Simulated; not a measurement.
# VO3Sr, PBE +U: a self-consistent calculation at fixed positions

Program: an electronic-structure code (development build), plane waves with its own PAW datasets. The cell is a known structure type with other elements put in, at an estimated volume. It was generated, and needn't be a real material.

## Input

Lengths are in Å, energies in eV and positions fractional. Keys for the starting density, mixing and convergence are left out.

```yaml
crystal:
  lattice:
    - [3.93214999, 0.0, 0.0]
    - [0.0, 3.93214999, 0.0]
    - [0.0, 0.0, 3.93214999]
  atoms:
    - { symbol: V, position: [0.0, 0.0, 0.0], spin: 1.0 }
    - { symbol: O, position: [0.5, 0.0, 0.0] }
    - { symbol: O, position: [0.0, 0.5, 0.0] }
    - { symbol: O, position: [0.0, 0.0, 0.5] }
    - { symbol: Sr, position: [0.5, 0.5, 0.5] }
kpoints:
  mp_grid: { grid: [5, 5, 5], shift: [0.5, 0.5, 0.5] }
magnetization:
  spin_polarized: true
scf:
  occupations: { method: fermi_dirac, width: 0.0762 }
hamiltonian:
  pseudopotentials: { kind: paw }
  xc: pbe
  hubbard:
    projectors: all-electron-ortho-atomic
    sites: [{ species: V, l: d, u_eff: 4.71 }]
basis:
  ecutwfc: 420
```

## Result

- Free energy: -8160.7615 eV per cell, -1632.1523 eV per atom (its zero depends on the PAW datasets)
- Energy extrapolated to zero smearing: -8160.7610 eV per cell
- Valence electrons: 41
- k-points at the start of the run: 63 (the crystal's symmetry wasn't imposed)
- Spin: collinear
- Total spin moment of the cell: about 1.0 μB

Electrons near each atom are the smooth valence density's integral over a sphere (radii in Å: V 1.40, O 0.95, Sr 1.40). The spheres may overlap, only waves up to 11 Å⁻¹ are summed, and the values aren't ionic charges. The spin moments are the program's own, from other spheres that don't overlap.

| Atom | Electrons | Spin moment, μB |
|---|---|---|
| V 1 | 12.96 | 0.87 |
| O 2 | 5.72 | -0.03 |
| O 3 | 5.72 | -0.03 |
| O 4 | 5.72 | -0.03 |
| Sr 5 | 8.04 | 0.00 |

Eigenvalues of the Hubbard occupation matrices (spin up; spin down):

- V 1 3d: 0.23 0.23 0.33 0.33 0.99; 0.12 0.16 0.16 0.29 0.29

Long-wave Fourier components of the smooth valence density, as its integral over the cell times exp(-iG·r), in electrons:

| h k l | d, Å | Re | Im |
|---|---|---|---|
| 0 0 1 | 3.932 | 8.60 | 0.00 |
| 0 1 0 | 3.932 | 8.60 | 0.00 |
| 1 0 0 | 3.932 | 8.60 | 0.00 |
| 0 1 1 | 2.780 | 7.52 | 0.00 |
| 0 1 -1 | 2.780 | 7.63 | 0.00 |
| 1 0 1 | 2.780 | 7.52 | 0.00 |
| 1 0 -1 | 2.780 | 7.63 | 0.00 |
| 1 1 0 | 2.780 | 7.52 | 0.00 |
| 1 -1 0 | 2.780 | 7.63 | 0.00 |
| 1 1 1 | 2.270 | -7.36 | 0.00 |
| 1 1 -1 | 2.270 | -7.27 | 0.00 |
| 1 -1 1 | 2.270 | -7.27 | 0.00 |
| 1 -1 -1 | 2.270 | -7.27 | 0.00 |
| 0 0 2 | 1.966 | 16.6 | 0.00 |

This state isn't known to be the ground state.
